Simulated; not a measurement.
# Ta5Sb3, a composed functional: a self-consistent calculation at fixed positions

Program: an electronic-structure code (development build), plane waves with its own PAW datasets. The cell is a crystal's, with a point defect. It was generated, and needn't be a real material.

## Input

Lengths are in Å, energies in eV and positions fractional. Keys for the starting density, mixing and convergence are left out.

```yaml
crystal:
  lattice:
    - [0.049628, -0.004532, 3.625001]
    - [5.190378, -5.314848, 1.890745]
    - [5.054982, 5.229079, -1.747351]
  atoms:
    - { symbol: Ta, position: [0.960293, 0.993574, 0.997487] }
    - { symbol: Ta, position: [0.333528, 0.065662, 0.689961] }
    - { symbol: Ta, position: [0.482144, 0.31452, 0.045803] }
    - { symbol: Ta, position: [0.785061, 0.893795, 0.335718] }
    - { symbol: Ta, position: [0.631741, 0.66478, 0.906535] }
    - { symbol: Sb, position: [0.086248, 0.263077, 0.344243] }
    - { symbol: Sb, position: [0.304909, 0.641953, 0.256268] }
    - { symbol: Sb, position: [0.714563, 0.319553, 0.768682] }
kpoints:
  mp_grid: { grid: [5, 3, 3], shift: [0.5, 0.5, 0.0] }
magnetization:
  spin_polarized: false
scf:
  occupations: { method: fermi_dirac }
  lower_state_search: "off"
hamiltonian:
  pseudopotentials: { kind: paw }
  xc: { exchange: r2scan, correlation: pbe }
basis:
  ecutwfc: 500
```

## Result

- Free energy: -69200.9742 eV per cell, -8650.1218 eV per atom (its zero depends on the PAW datasets)
- Energy extrapolated to zero smearing: -69200.8685 eV per cell
- Valence electrons: 110
- k-points at the start of the run: 23
- Spin: not polarised

Electrons near each atom are the smooth valence density's integral over a sphere (radii in Å: Ta 1.40, Sb 1.40). The spheres may overlap, only waves up to 11 Å⁻¹ are summed, and the values aren't ionic charges.

| Atom | Electrons |
|---|---|
| Ta 1 | 11.11 |
| Ta 2 | 11.10 |
| Ta 3 | 11.38 |
| Ta 4 | 11.02 |
| Ta 5 | 10.82 |
| Sb 6 | 13.15 |
| Sb 7 | 13.37 |
| Sb 8 | 13.65 |

Long-wave Fourier components of the smooth valence density, as its integral over the cell times exp(-iG·r), in electrons:

| h k l | d, Å | Re | Im |
|---|---|---|---|
| 0 1 0 | 7.406 | 5.32 | -13.0 |
| 0 0 1 | 7.285 | 15.4 | -7.15 |
| 0 1 -1 | 5.269 | -17.4 | -1.55 |
| 0 1 1 | 5.121 | 6.95 | 5.77 |
| 0 2 0 | 3.703 | -13.0 | 1.00 |
| 0 0 2 | 3.642 | -15.9 | 17.5 |
| 1 1 0 | 3.446 | 11.2 | -2.11 |
| 1 1 -1 | 3.429 | 0.84 | 5.06 |
| 1 0 0 | 3.425 | -4.48 | 2.77 |
| 1 0 -1 | 3.387 | 5.41 | 19.8 |
| 0 2 -1 | 3.340 | 0.94 | -7.52 |
| 0 1 -2 | 3.306 | 11.1 | 4.90 |
| 0 2 1 | 3.263 | 2.05 | 5.72 |
| 0 1 2 | 3.232 | 1.09 | -1.53 |

This state isn't known to be the ground state.
